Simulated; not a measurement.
# Ni4H4Sn4Ce4, a composed functional: a self-consistent calculation at fixed positions

Program: an electronic-structure code (development build), plane waves with its own PAW datasets. The cell is disordered. It was generated, and needn't be a real material.

## Input

Lengths are in Å, energies in eV and positions fractional. Keys for the starting density, mixing and convergence are left out.

```yaml
crystal:
  lattice:
    - [6.672123, 1.174596, -1.203378]
    - [-0.035968, 6.062378, -1.103634]
    - [0.51853, 0.722293, 6.893053]
  atoms:
    - { symbol: Ni, position: [0.225769, 0.761765, 0.251208] }
    - { symbol: Ni, position: [0.58352, 0.439526, 0.12442] }
    - { symbol: Ni, position: [0.945681, 0.439731, 0.650442] }
    - { symbol: Ni, position: [0.55496, 0.675946, 0.868095] }
    - { symbol: H, position: [0.674003, 0.227861, 0.894407] }
    - { symbol: H, position: [0.115586, 0.638214, 0.615343] }
    - { symbol: H, position: [0.174591, 0.287511, 0.776739] }
    - { symbol: H, position: [0.625764, 0.755111, 0.137603] }
    - { symbol: Sn, position: [0.954796, 0.050053, 0.455175] }
    - { symbol: Sn, position: [0.181876, 0.582897, 0.905828] }
    - { symbol: Sn, position: [0.24834, 0.891336, 0.694711] }
    - { symbol: Sn, position: [0.961936, 0.136516, 0.87954] }
    - { symbol: Ce, position: [0.461322, 0.263858, 0.60873] }
    - { symbol: Ce, position: [0.605533, 0.724856, 0.470115] }
    - { symbol: Ce, position: [0.991469, 0.435663, 0.236558] }
    - { symbol: Ce, position: [0.38862, 0.080014, 0.079187] }
kpoints:
  mp_grid: { grid: [3, 3, 3], shift: [0.5, 0.0, 0.0] }
magnetization:
  spin_polarized: false
scf:
  occupations: { method: fermi_dirac }
  lower_state_search: "off"
hamiltonian:
  pseudopotentials: { kind: paw }
  xc:
    exchange: { pbe: { weight: 1.0, kappa: 1.006, mu: 0.2376 } }
    correlation: lyp
basis:
  ecutwfc: 420
```

## Result

- Free energy: -73984.9568 eV per cell, -4624.0598 eV per atom (its zero depends on the PAW datasets)
- Energy extrapolated to zero smearing: -73984.4976 eV per cell
- Valence electrons: 180
- k-points at the start of the run: 14
- Spin: not polarised

Electrons near each atom are the smooth valence density's integral over a sphere (radii in Å: Ni 1.38, H 0.66, Sn 1.40, Ce 1.40). The spheres may overlap, only waves up to 11 Å⁻¹ are summed, and the values aren't ionic charges.

| Atom | Electrons |
|---|---|
| Ni 1 | 17.57 |
| Ni 2 | 17.57 |
| Ni 3 | 17.79 |
| Ni 4 | 17.63 |
| H 5 | 0.65 |
| H 6 | 0.66 |
| H 7 | 0.71 |
| H 8 | 0.66 |
| Sn 9 | 12.48 |
| Sn 10 | 12.60 |
| Sn 11 | 12.83 |
| Sn 12 | 12.53 |
| Ce 13 | 9.44 |
| Ce 14 | 9.48 |
| Ce 15 | 9.51 |
| Ce 16 | 9.48 |

Long-wave Fourier components of the smooth valence density, as its integral over the cell times exp(-iG·r), in electrons:

| h k l | d, Å | Re | Im |
|---|---|---|---|
| 0 0 1 | 6.913 | 9.67 | 12.2 |
| 1 0 0 | 6.734 | 2.22 | -16.0 |
| 0 1 0 | 6.034 | -22.5 | 11.6 |
| 1 0 -1 | 5.002 | -19.0 | -13.8 |
| 1 1 0 | 4.985 | 29.0 | -35.9 |
| 0 1 -1 | 4.690 | -18.8 | 2.43 |
| 1 0 1 | 4.663 | -23.5 | 2.11 |
| 0 1 1 | 4.415 | -10.2 | 2.17 |
| 1 1 -1 | 4.255 | -3.49 | 15.0 |
| 1 -1 0 | 4.124 | -13.4 | 3.22 |
| 1 1 1 | 3.860 | 25.7 | -15.8 |
| 1 -1 -1 | 3.544 | 21.9 | 1.21 |
| 1 -1 1 | 3.540 | -9.59 | 3.38 |
| 0 0 2 | 3.457 | -12.3 | -6.70 |

This state isn't known to be the ground state.
